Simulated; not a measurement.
# Au2SrCl2, r2SCAN: a self-consistent calculation at fixed positions

Program: an electronic-structure code (development build), plane waves with its own PAW datasets. The cell is a known structure type with other elements put in, at an estimated volume. It was generated, and needn't be a real material.

## Input

Lengths are in Å, energies in eV and positions fractional. Keys for the starting density, mixing and convergence are left out.

```yaml
crystal:
  lattice:
    - [0.0, 4.616609, 0.0]
    - [4.616609, 0.0, 0.0]
    - [2.308304, 2.308304, -5.356111]
  atoms:
    - { symbol: Au, position: [0.75, 0.25, 0.5] }
    - { symbol: Au, position: [0.25, 0.75, 0.5] }
    - { symbol: Sr, position: [0.0, 0.0, 0.0] }
    - { symbol: Cl, position: [0.363, 0.363, 0.274] }
    - { symbol: Cl, position: [0.637, 0.637, 0.726] }
kpoints:
  mp_grid: { grid: [4, 4, 4], shift: [0.0, 0.0, 0.0] }
magnetization:
  spin_polarized: false
scf:
  occupations: { method: fermi_dirac }
  lower_state_search: "off"
hamiltonian:
  pseudopotentials: { kind: paw }
  xc: r2scan
basis:
  ecutwfc: 500
```

## Result

- Free energy: -32050.6989 eV per cell, -6410.1398 eV per atom (its zero depends on the PAW datasets)
- Energy extrapolated to zero smearing: -32050.6758 eV per cell
- Valence electrons: 62
- k-points at the start of the run: 13
- Spin: not polarised

Electrons near each atom are the smooth valence density's integral over a sphere (radii in Å: Au 1.40, Sr 1.40, Cl 1.28). The spheres may overlap, only waves up to 11 Å⁻¹ are summed, and the values aren't ionic charges.

| Atom | Electrons |
|---|---|
| Au 1 | 17.86 |
| Au 2 | 17.86 |
| Sr 3 | 7.91 |
| Cl 4 | 6.29 |
| Cl 5 | 6.29 |

Long-wave Fourier components of the smooth valence density, as its integral over the cell times exp(-iG·r), in electrons:

| h k l | d, Å | Re | Im |
|---|---|---|---|
| 0 0 1 | 5.356 | -26.8 | 0.00 |
| 0 1 0 | 4.240 | -0.17 | 0.00 |
| 1 0 0 | 4.240 | -0.17 | 0.00 |
| 0 1 1 | 4.240 | -0.17 | 0.00 |
| 1 0 1 | 4.240 | -0.17 | 0.00 |
| 1 -1 0 | 3.264 | -12.4 | 0.00 |
| 1 1 1 | 3.264 | -12.4 | 0.00 |
| 0 1 2 | 2.825 | 9.52 | 0.00 |
| 0 1 -1 | 2.825 | 9.52 | 0.00 |
| 1 0 2 | 2.825 | 9.52 | 0.00 |
| 1 0 -1 | 2.825 | 9.52 | 0.00 |
| 1 1 0 | 2.788 | 25.3 | 0.00 |
| 1 1 2 | 2.788 | 25.3 | 0.00 |
| 1 -1 1 | 2.788 | 25.3 | 0.00 |

This state isn't known to be the ground state.
